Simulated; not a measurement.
# F6CoSn, a composed functional: a self-consistent calculation at fixed positions

Program: an electronic-structure code (development build), plane waves with its own PAW datasets. The cell is strained, with displaced atoms. It was generated, and needn't be a real material.

## Input

Lengths are in Å, energies in eV and positions fractional. Keys for the starting density, mixing and convergence are left out.

```yaml
crystal:
  lattice:
    - [5.40972, -0.022102, -0.027933]
    - [-2.724001, 4.676507, 0.037173]
    - [-0.012135, -3.086417, 4.737601]
  atoms:
    - { symbol: F, position: [0.424601, 0.254613, 0.243705] }
    - { symbol: F, position: [0.062737, 0.434979, 0.270101] }
    - { symbol: F, position: [0.801388, 0.804553, 0.226467] }
    - { symbol: F, position: [0.615441, 0.785375, 0.76641] }
    - { symbol: F, position: [0.995489, 0.596988, 0.758091] }
    - { symbol: F, position: [0.190861, 0.158156, 0.772174] }
    - { symbol: Co, position: [0.492585, 0.977822, 0.487857] }
    - { symbol: Sn, position: [0.034061, 0.026532, 0.013922] }
kpoints:
  mp_grid: { grid: [4, 5, 4], shift: [0.5, 0.5, 0.5] }
magnetization:
  spin_polarized: true
scf:
  occupations: { method: fermi_dirac }
hamiltonian:
  pseudopotentials: { kind: paw }
  xc: { exchange: r2scan, correlation: pbe }
basis:
  ecutwfc: 500
```

## Result

- Free energy: -16027.5952 eV per cell, -2003.4494 eV per atom (its zero depends on the PAW datasets)
- Energy extrapolated to zero smearing: -16027.5952 eV per cell
- Valence electrons: 73
- k-points at the start of the run: 40
- Spin: collinear
- Total spin moment of the cell: about 3.0 μB

Electrons near each atom are the smooth valence density's integral over a sphere (radii in Å: F 0.96, Co 1.39, Sn 1.40). The spheres may overlap, only waves up to 11 Å⁻¹ are summed, and the values aren't ionic charges. The spin moments are the program's own, from other spheres that don't overlap.

| Atom | Electrons | Spin moment, μB |
|---|---|---|
| F 1 | 6.79 | 0.01 |
| F 2 | 6.77 | 0.02 |
| F 3 | 6.71 | 0.02 |
| F 4 | 6.73 | 0.02 |
| F 5 | 6.75 | 0.01 |
| F 6 | 6.82 | 0.01 |
| Co 7 | 15.17 | 2.77 |
| Sn 8 | 13.18 | 0.00 |

Long-wave Fourier components of the smooth valence density, as the integral over the cell of the density times exp(-iG·r), in electrons:

| h k l | d, Å | Re | Im |
|---|---|---|---|
| 0 0 1 | 4.753 | -1.54 | -1.93 |
| 1 -1 0 | 4.479 | 5.45 | 0.45 |
| 1 0 0 | 4.427 | 2.06 | -3.62 |
| 0 1 -1 | 4.421 | 5.02 | -4.13 |
| 0 1 0 | 3.921 | 18.7 | 1.95 |
| 1 0 -1 | 3.910 | 20.3 | -2.62 |
| 1 -1 1 | 3.897 | 24.0 | -2.92 |
| 1 -1 -1 | 2.859 | 22.9 | -1.51 |
| 1 0 1 | 2.827 | 20.5 | 1.26 |
| 0 1 -2 | 2.819 | 21.8 | -0.22 |
| 1 -2 1 | 2.706 | 6.13 | 1.13 |
| 2 -1 0 | 2.705 | 6.06 | 0.14 |
| 1 1 -1 | 2.687 | 5.39 | -0.84 |
| 0 1 1 | 2.444 | -9.02 | -0.67 |

This state isn't known to be the ground state.
